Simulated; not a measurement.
# LiIrF5, PBE with spin-orbit coupling: a self-consistent calculation at fixed positions

Program: an electronic-structure code (development build), plane waves with its own PAW datasets. The cell is a crystal's, with a point defect. It was generated, and needn't be a real material.

## Input

Lengths are in Å, energies in eV and positions fractional. Keys for the starting density, mixing and convergence are left out.

```yaml
crystal:
  lattice:
    - [2.577725, 4.497084, -0.023677]
    - [-2.584951, 4.501256, 0.007894]
    - [-2.610873, 1.493629, 4.654164]
  atoms:
    - { symbol: Li, position: [0.488906, 0.032704, 0.47277] }
    - { symbol: Ir, position: [0.015928, 0.974966, 0.012141], spin: 1, spin_axis: [-0.47114, 0.26953, 0.83987] }
    - { symbol: F, position: [0.26058, 0.109997, 0.757468] }
    - { symbol: F, position: [0.630406, 0.509573, 0.779727] }
    - { symbol: F, position: [0.864545, 0.884654, 0.733554] }
    - { symbol: F, position: [0.771756, 0.871949, 0.236323] }
    - { symbol: F, position: [0.132883, 0.10484, 0.235855] }
kpoints:
  mp_grid: { grid: [4, 5, 4], shift: [0.5, 0.0, 0.0] }
magnetization:
  noncollinear: true
  spin_orbit: true
scf:
  occupations: { method: fermi_dirac, width: 0.011 }
hamiltonian:
  pseudopotentials: { kind: paw_fr }
  xc: pbe
basis:
  ecutwfc: 420
```

## Result

- Free energy: -16211.4440 eV per cell, -2315.9206 eV per atom (its zero depends on the PAW datasets)
- Energy extrapolated to zero smearing: -16211.4440 eV per cell
- Valence electrons: 55
- k-points at the start of the run: 80
- Spin: spinor wavefunctions
- Total spin moment of the cell: about (-0.6, -1.2, 0.6) μB

Electrons near each atom are the smooth valence density's integral over a sphere (radii in Å: Li 1.40, Ir 1.40, F 0.96). The spheres may overlap, only waves up to 11 Å⁻¹ are summed, and the values aren't ionic charges. The spin moments are the program's own, under a smooth weight round each atom that overlaps its neighbours', so an atom can show some of a neighbour's spin and they needn't add up to the total.

| Atom | Electrons | Spin moment (x, y, z), μB |
|---|---|---|
| Li 1 | 3.05 | 0.00, -0.01, 0.01 |
| Ir 2 | 15.99 | -0.32, -0.66, 0.34 |
| F 3 | 6.66 | -0.05, -0.12, 0.08 |
| F 4 | 6.60 | -0.05, -0.09, 0.04 |
| F 5 | 6.65 | -0.04, -0.07, 0.02 |
| F 6 | 6.72 | -0.10, -0.16, 0.09 |
| F 7 | 6.72 | -0.04, -0.10, 0.04 |

Long-wave Fourier components of the smooth valence density, as its integral over the cell times exp(-iG·r), in electrons:

| h k l | d, Å | Re | Im |
|---|---|---|---|
| 0 0 1 | 4.641 | 12.6 | 5.12 |
| 1 1 0 | 4.286 | 6.53 | -3.50 |
| 0 1 1 | 4.277 | 9.79 | -5.37 |
| 1 0 0 | 4.245 | 14.7 | 3.27 |
| 1 0 -1 | 3.785 | 14.0 | 5.07 |
| 1 1 1 | 3.772 | 15.3 | 0.90 |
| 0 1 0 | 3.753 | 25.4 | 2.61 |
| 0 1 2 | 2.761 | 0.99 | -4.31 |
| 1 1 -1 | 2.758 | 9.33 | -3.35 |
| 1 0 1 | 2.731 | 8.56 | -5.60 |
| 1 2 1 | 2.595 | -1.75 | -2.61 |
| 2 1 0 | 2.592 | -4.19 | 5.27 |
| 1 -1 -1 | 2.581 | 2.20 | -4.59 |
| 1 0 -2 | 2.377 | 2.35 | 0.22 |

This state isn't known to be the ground state.
